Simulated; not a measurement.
# Gd2Ti2As2, PBE: a self-consistent calculation at fixed positions

Program: an electronic-structure code (development build), plane waves with its own PAW datasets. The cell is a known structure type with other elements put in, then strained and with its atoms displaced. It was generated, and needn't be a real material.

## Input

Lengths are in Å, energies in eV and positions fractional. Keys for the starting density, mixing and convergence are left out.

```yaml
crystal:
  lattice:
    - [-0.019379, 4.285314, -0.009238]
    - [4.271028, -0.019379, -0.008458]
    - [2.142328, 2.150995, -7.992242]
  atoms:
    - { symbol: Gd, position: [0.336135, 0.305112, 0.35012] }
    - { symbol: Gd, position: [0.669829, 0.69037, 0.647045] }
    - { symbol: Ti, position: [0.496209, 0.990654, 0.001262] }
    - { symbol: Ti, position: [0.999829, 0.518441, 0.996637] }
    - { symbol: As, position: [0.113036, 0.149965, 0.746429] }
    - { symbol: As, position: [0.864292, 0.902708, 0.248524] }
kpoints:
  mp_grid: { grid: [4, 5, 3], shift: [0.5, 0.5, 0.0] }
magnetization:
  spin_polarized: false
scf:
  occupations: { method: fermi_dirac }
  lower_state_search: "off"
hamiltonian:
  pseudopotentials: { kind: paw }
  xc: pbe
basis:
  ecutwfc: 420
```

## Result

- Free energy: -33366.9171 eV per cell, -5561.1529 eV per atom (its zero depends on the PAW datasets)
- Energy extrapolated to zero smearing: -33365.9779 eV per cell
- Valence electrons: 90
- k-points at the start of the run: 30
- Spin: not polarised

Electrons near each atom are the smooth valence density's integral over a sphere (radii in Å: Gd 1.40, Ti 1.40, As 1.40). The spheres may overlap, only waves up to 11 Å⁻¹ are summed, and the values aren't ionic charges.

| Atom | Electrons |
|---|---|
| Gd 1 | 15.82 |
| Gd 2 | 15.81 |
| Ti 3 | 10.63 |
| Ti 4 | 10.62 |
| As 5 | 14.08 |
| As 6 | 14.10 |

Long-wave Fourier components of the smooth valence density, as its integral over the cell times exp(-iG·r), in electrons:

| h k l | d, Å | Re | Im |
|---|---|---|---|
| 0 0 1 | 7.983 | 2.41 | -0.03 |
| 1 0 1 | 4.143 | 6.12 | 1.63 |
| 1 0 0 | 4.134 | 3.75 | 1.26 |
| 0 1 1 | 4.130 | 2.18 | -1.50 |
| 0 1 0 | 4.122 | 7.53 | -1.38 |
| 0 0 2 | 3.992 | -13.5 | -0.66 |
| 1 0 2 | 3.345 | 6.80 | -1.35 |
| 0 1 2 | 3.338 | 7.31 | 3.76 |
| 1 0 -1 | 3.330 | 7.35 | -1.89 |
| 0 1 -1 | 3.324 | 7.00 | 4.50 |
| 1 -1 0 | 3.039 | 26.3 | 3.50 |
| 1 1 1 | 3.011 | 26.9 | -1.36 |
| 1 -1 1 | 2.840 | -28.2 | -0.32 |
| 1 -1 -1 | 2.840 | -23.2 | -0.15 |

This state isn't known to be the ground state.
